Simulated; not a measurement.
# Te4Pd4I4, r2SCAN: a self-consistent calculation at fixed positions

Program: an electronic-structure code (development build), plane waves with its own PAW datasets. The cell is a known structure type with other elements put in, at an estimated volume. It was generated, and needn't be a real material.

## Input

Lengths are in Å, energies in eV and positions fractional. Keys for the starting density, mixing and convergence are left out.

```yaml
crystal:
  lattice:
    - [7.216507, 0.0, 0.0]
    - [0.0, 7.5236, 0.0]
    - [-2.004932, 0.0, 6.872802]
  atoms:
    - { symbol: Te, position: [0.672, 0.1301, 0.991] }
    - { symbol: Te, position: [0.328, 0.6301, 0.509] }
    - { symbol: Te, position: [0.328, 0.8699, 0.009] }
    - { symbol: Te, position: [0.672, 0.3699, 0.491] }
    - { symbol: Pd, position: [0.4654, 0.1395, 0.237] }
    - { symbol: Pd, position: [0.5346, 0.6395, 0.263] }
    - { symbol: Pd, position: [0.5346, 0.8605, 0.763] }
    - { symbol: Pd, position: [0.4654, 0.3605, 0.737] }
    - { symbol: I, position: [0.1758, 0.0857, 0.3892] }
    - { symbol: I, position: [0.8242, 0.5857, 0.1108] }
    - { symbol: I, position: [0.8242, 0.9143, 0.6108] }
    - { symbol: I, position: [0.1758, 0.4143, 0.8892] }
kpoints:
  mp_grid: { grid: [3, 3, 3], shift: [0.0, 0.5, 0.5] }
magnetization:
  spin_polarized: false
scf:
  occupations: { method: fermi_dirac }
  lower_state_search: "off"
hamiltonian:
  pseudopotentials: { kind: paw }
  xc: r2scan
basis:
  ecutwfc: 500
```

## Result

- Free energy: -86036.1482 eV per cell, -7169.6790 eV per atom (its zero depends on the PAW datasets)
- Energy extrapolated to zero smearing: -86035.9647 eV per cell
- Valence electrons: 204
- k-points at the start of the run: 10
- Spin: not polarised

Electrons near each atom are the smooth valence density's integral over a sphere (radii in Å: Te 1.40, Pd 1.40, I 1.40). The spheres may overlap, only waves up to 11 Å⁻¹ are summed, and the values aren't ionic charges.

| Atom | Electrons |
|---|---|
| Te 1 | 14.07 |
| Te 2 | 14.07 |
| Te 3 | 14.07 |
| Te 4 | 14.07 |
| Pd 5 | 17.33 |
| Pd 6 | 17.33 |
| Pd 7 | 17.33 |
| Pd 8 | 17.33 |
| I 9 | 15.05 |
| I 10 | 15.05 |
| I 11 | 15.05 |
| I 12 | 15.05 |

Long-wave Fourier components of the smooth valence density, as the integral over the cell of the density times exp(-iG·r), in electrons:

| h k l | d, Å | Re | Im |
|---|---|---|---|
| 1 0 0 | 6.928 | -63.6 | 0.00 |
| 1 1 0 | 5.096 | -2.46 | 0.00 |
| 1 -1 0 | 5.096 | 2.46 | 0.00 |
| 0 1 1 | 5.074 | 1.79 | 0.00 |
| 0 1 -1 | 5.074 | 1.79 | 0.00 |
| 1 1 -1 | 4.569 | 1.35 | 0.00 |
| 1 -1 -1 | 4.569 | 1.35 | 0.00 |
| 0 2 0 | 3.762 | 9.98 | 0.00 |
| 1 1 1 | 3.741 | -63.1 | 0.00 |
| 1 -1 1 | 3.741 | -63.1 | 0.00 |
| 1 0 -2 | 3.492 | -0.12 | 0.00 |
| 2 0 0 | 3.464 | -3.37 | 0.00 |
| 0 0 2 | 3.436 | -1.43 | 0.00 |
| 1 2 0 | 3.306 | 19.3 | 0.00 |

This state isn't known to be the ground state.
